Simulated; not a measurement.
# Cl4Ag9S8P2, r2SCAN: a self-consistent calculation at fixed positions

Program: an electronic-structure code (development build), plane waves with its own PAW datasets. The cell is a crystal's, with a point defect. It was generated, and needn't be a real material.

## Input

Lengths are in Å, energies in eV and positions fractional. Keys for the starting density, mixing and convergence are left out.

```yaml
crystal:
  lattice:
    - [-7.474419, 0.074618, -0.013739]
    - [0.073519, -5.745291, 9.960809]
    - [-0.050309, 5.62605, 3.249496]
  atoms:
    - { symbol: Cl, position: [0.480141, 0.142716, 0.808389] }
    - { symbol: Cl, position: [0.495727, 0.653649, 0.296042] }
    - { symbol: Cl, position: [0.491032, 0.483584, 0.804741] }
    - { symbol: Cl, position: [0.494048, 0.968591, 0.294597] }
    - { symbol: Ag, position: [0.772287, 0.330203, 0.723054] }
    - { symbol: Ag, position: [0.76883, 0.830636, 0.213859] }
    - { symbol: Ag, position: [0.230156, 0.023313, 0.659962] }
    - { symbol: Ag, position: [0.223824, 0.531905, 0.1447] }
    - { symbol: Ag, position: [0.21511, 0.329723, 0.722889] }
    - { symbol: Ag, position: [0.214229, 0.845599, 0.243627] }
    - { symbol: Ag, position: [0.780249, 0.03874, 0.638722] }
    - { symbol: Ag, position: [0.791267, 0.52847, 0.154027] }
    - { symbol: S, position: [0.986648, 0.054833, 0.347577] }
    - { symbol: S, position: [0.987244, 0.563808, 0.846274] }
    - { symbol: S, position: [0.989421, 0.21612, 0.915169] }
    - { symbol: S, position: [0.99525, 0.701413, 0.413267] }
    - { symbol: Ag, position: [0.48304, 0.697492, 0.702702] }
    - { symbol: S, position: [0.770484, 0.328667, 0.329283] }
    - { symbol: S, position: [0.777947, 0.828359, 0.823071] }
    - { symbol: S, position: [0.243532, 0.323692, 0.350965] }
    - { symbol: S, position: [0.215958, 0.823147, 0.806333] }
    - { symbol: P, position: [0.996684, 0.236696, 0.223196] }
    - { symbol: P, position: [0.999884, 0.730506, 0.732433] }
kpoints:
  mp_grid: { grid: [3, 2, 3], shift: [0.0, 0.5, 0.0] }
magnetization:
  spin_polarized: false
scf:
  occupations: { method: fermi_dirac }
  lower_state_search: "off"
hamiltonian:
  pseudopotentials: { kind: paw }
  xc: r2scan
basis:
  ecutwfc: 500
```

## Result

- Free energy: -81541.5181 eV per cell, -3545.2834 eV per atom (its zero depends on the PAW datasets)
- Energy extrapolated to zero smearing: -81541.3806 eV per cell
- Valence electrons: 257
- k-points at the start of the run: 9
- Spin: not polarised

Electrons near each atom are the smooth valence density's integral over a sphere (radii in Å: Cl 1.28, Ag 1.40, S 1.32, P 1.39). The spheres may overlap, only waves up to 11 Å⁻¹ are summed, and the values aren't ionic charges.

| Atom | Electrons |
|---|---|
| Cl 1 | 6.18 |
| Cl 2 | 6.19 |
| Cl 3 | 6.19 |
| Cl 4 | 6.18 |
| Ag 5 | 17.92 |
| Ag 6 | 17.90 |
| Ag 7 | 17.92 |
| Ag 8 | 17.84 |
| Ag 9 | 17.98 |
| Ag 10 | 17.89 |
| Ag 11 | 17.90 |
| Ag 12 | 17.92 |
| S 13 | 5.28 |
| S 14 | 5.45 |
| S 15 | 5.54 |
| S 16 | 5.40 |
| Ag 17 | 17.91 |
| S 18 | 5.36 |
| S 19 | 5.41 |
| S 20 | 5.24 |
| S 21 | 5.55 |
| P 22 | 5.03 |
| P 23 | 5.51 |

Long-wave Fourier components of the smooth valence density, as its integral over the cell times exp(-iG·r), in electrons:

| h k l | d, Å | Re | Im |
|---|---|---|---|
| 0 1 0 | 11.498 | -4.71 | 17.2 |
| 1 0 0 | 7.473 | 14.4 | -1.95 |
| 0 0 1 | 6.497 | -6.66 | 16.7 |
| 1 -1 0 | 6.304 | 1.03 | 14.8 |
| 1 1 0 | 6.229 | 6.04 | -17.0 |
| 0 2 0 | 5.749 | 4.28 | 17.8 |
| 0 1 1 | 5.658 | 10.1 | 20.1 |
| 0 1 -1 | 5.654 | -74.5 | -1.73 |
| 1 0 1 | 4.941 | 8.88 | -13.4 |
| 1 0 -1 | 4.866 | 0.88 | 16.9 |
| 1 -2 0 | 4.586 | 1.03 | -15.3 |
| 1 -1 1 | 4.553 | -14.3 | 0.62 |
| 1 2 0 | 4.528 | 4.04 | 10.2 |
| 1 1 1 | 4.526 | -2.42 | 15.3 |

This state isn't known to be the ground state.
